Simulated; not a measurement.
# IrAg3N, r2SCAN0: a self-consistent calculation at fixed positions

Program: an electronic-structure code (development build), plane waves with its own PAW datasets. The cell is a known structure type with other elements put in, at an estimated volume. It was generated, and needn't be a real material.

## Input

Lengths are in Å, energies in eV and positions fractional. Keys for the starting density, mixing and convergence are left out.

```yaml
crystal:
  lattice:
    - [4.271697, 0.0, 0.0]
    - [0.0, 4.271697, 0.0]
    - [0.0, 0.0, 4.271697]
  atoms:
    - { symbol: Ir, position: [0.0, 0.0, 0.0], spin: 1.0 }
    - { symbol: Ag, position: [0.0, 0.5, 0.5], spin: 0.0 }
    - { symbol: Ag, position: [0.5, 0.0, 0.5], spin: 0.0 }
    - { symbol: Ag, position: [0.5, 0.5, 0.0], spin: 0.0 }
    - { symbol: "N", position: [0.5, 0.5, 0.5], spin: 0.0 }
kpoints:
  mp_grid: { grid: [4, 4, 4], shift: [0, 0, 0] }
magnetization:
  spin_polarized: true
scf:
  occupations: { method: fermi_dirac }
hamiltonian:
  pseudopotentials: { kind: paw }
  xc: r2scan0
basis:
  ecutwfc: 500
```

## Result

- Free energy: -35133.6775 eV per cell, -7026.7355 eV per atom (its zero depends on the PAW datasets)
- Energy extrapolated to zero smearing: -35133.6746 eV per cell
- Valence electrons: 79
- k-points at the start of the run: 10
- Spin: collinear
- Total spin moment of the cell: about 1.3 μB

Electrons near each atom are the smooth valence density's integral over a sphere (radii in Å: Ir 1.40, Ag 1.40, N 1.02). The spheres may overlap, only waves up to 11 Å⁻¹ are summed, and the values aren't ionic charges. The spin moments are the program's own, from other spheres that don't overlap.

| Atom | Electrons | Spin moment, μB |
|---|---|---|
| Ir 1 | 15.61 | 1.33 |
| Ag 2 | 18.25 | 0.01 |
| Ag 3 | 18.24 | 0.01 |
| Ag 4 | 18.25 | 0.01 |
| N 5 | 4.87 | 0.01 |

Long-wave Fourier components of the smooth valence density, as its integral over the cell times exp(-iG·r), in electrons:

| h k l | d, Å | Re | Im |
|---|---|---|---|
| 0 0 1 | 4.272 | -6.50 | 0.00 |
| 0 1 0 | 4.272 | -6.47 | 0.00 |
| 1 0 0 | 4.272 | -6.50 | 0.00 |
| 0 1 1 | 3.021 | 0.70 | 0.00 |
| 0 1 -1 | 3.021 | 0.70 | 0.00 |
| 1 0 1 | 3.021 | 0.67 | 0.00 |
| 1 0 -1 | 3.021 | 0.67 | 0.00 |
| 1 1 0 | 3.021 | 0.70 | 0.00 |
| 1 -1 0 | 3.021 | 0.70 | 0.00 |
| 1 1 1 | 2.466 | 37.3 | 0.00 |
| 1 1 -1 | 2.466 | 37.3 | 0.00 |
| 1 -1 1 | 2.466 | 37.3 | 0.00 |
| 1 -1 -1 | 2.466 | 37.3 | 0.00 |
| 0 0 2 | 2.136 | 36.0 | 0.00 |

This state isn't known to be the ground state.
